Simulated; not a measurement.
# TmInNi4, PBE: a self-consistent calculation at fixed positions

Program: an electronic-structure code (development build), plane waves with its own PAW datasets. The cell is a slab in vacuum. It was generated, and needn't be a real material.

## Input

Lengths are in Å, energies in eV and positions fractional. Keys for the starting density, mixing and convergence are left out.

```yaml
crystal:
  lattice:
    - [5.063234, 0.0, 0.0]
    - [-2.640094, 4.299718, 0.0]
    - [0.0, 0.0, 19.15793486]
  atoms:
    - { symbol: Tm, position: [0.859422, 0.054478, 0.52793411] }
    - { symbol: In, position: [0.277931, 0.7665, 0.55631961] }
    - { symbol: Ni, position: [0.502878, 0.1427, 0.45335816] }
    - { symbol: Ni, position: [0.413862, 0.505591, 0.45203375] }
    - { symbol: Ni, position: [0.951419, 0.606382, 0.44368039] }
    - { symbol: Ni, position: [0.572826, 0.354019, 0.54360352] }
kpoints:
  mp_grid: { grid: [4, 4, 1], shift: [0.0, 0.0, 0.0] }
magnetization:
  spin_polarized: false
scf:
  occupations: { method: fermi_dirac }
  lower_state_search: "off"
hamiltonian:
  pseudopotentials: { kind: paw }
  xc: pbe
efield:
  axis: 3
  dipole_correction: true
basis:
  ecutwfc: 420
```

## Result

- Free energy: -41863.2526 eV per cell, -6977.2088 eV per atom (its zero depends on the PAW datasets)
- Energy extrapolated to zero smearing: -41862.9436 eV per cell
- Valence electrons: 108
- k-points at the start of the run: 10
- Spin: not polarised

Electrons near each atom are the smooth valence density's integral over a sphere (radii in Å: Tm 1.40, In 1.40, Ni 1.38). The spheres may overlap, only waves up to 11 Å⁻¹ are summed, and the values aren't ionic charges.

| Atom | Electrons |
|---|---|
| Tm 1 | 21.13 |
| In 2 | 11.78 |
| Ni 3 | 18.34 |
| Ni 4 | 17.80 |
| Ni 5 | 17.57 |
| Ni 6 | 18.17 |

Long-wave Fourier components of the smooth valence density, as its integral over the cell times exp(-iG·r), in electrons:

| h k l | d, Å | Re | Im |
|---|---|---|---|
| 0 0 1 | 19.158 | -102 | -3.44 |
| 0 0 2 | 9.579 | 86.9 | 6.35 |
| 0 0 3 | 6.386 | -64.2 | -8.22 |
| 0 0 4 | 4.790 | 38.3 | 8.61 |
| 1 -1 0 | 4.411 | -6.13 | -13.5 |
| 1 0 0 | 4.315 | -18.0 | 8.68 |
| 0 1 0 | 4.300 | -8.99 | -10.9 |
| 1 -1 1 | 4.298 | 0.77 | 12.8 |
| 1 -1 -1 | 4.298 | 9.77 | 11.7 |
| 1 0 1 | 4.209 | 15.4 | -7.91 |
| 1 0 -1 | 4.209 | 18.8 | -9.77 |
| 0 1 1 | 4.195 | 8.99 | 17.8 |
| 0 1 -1 | 4.195 | 6.82 | 4.27 |
| 1 -1 2 | 4.007 | 5.48 | -9.97 |

This state isn't known to be the ground state.
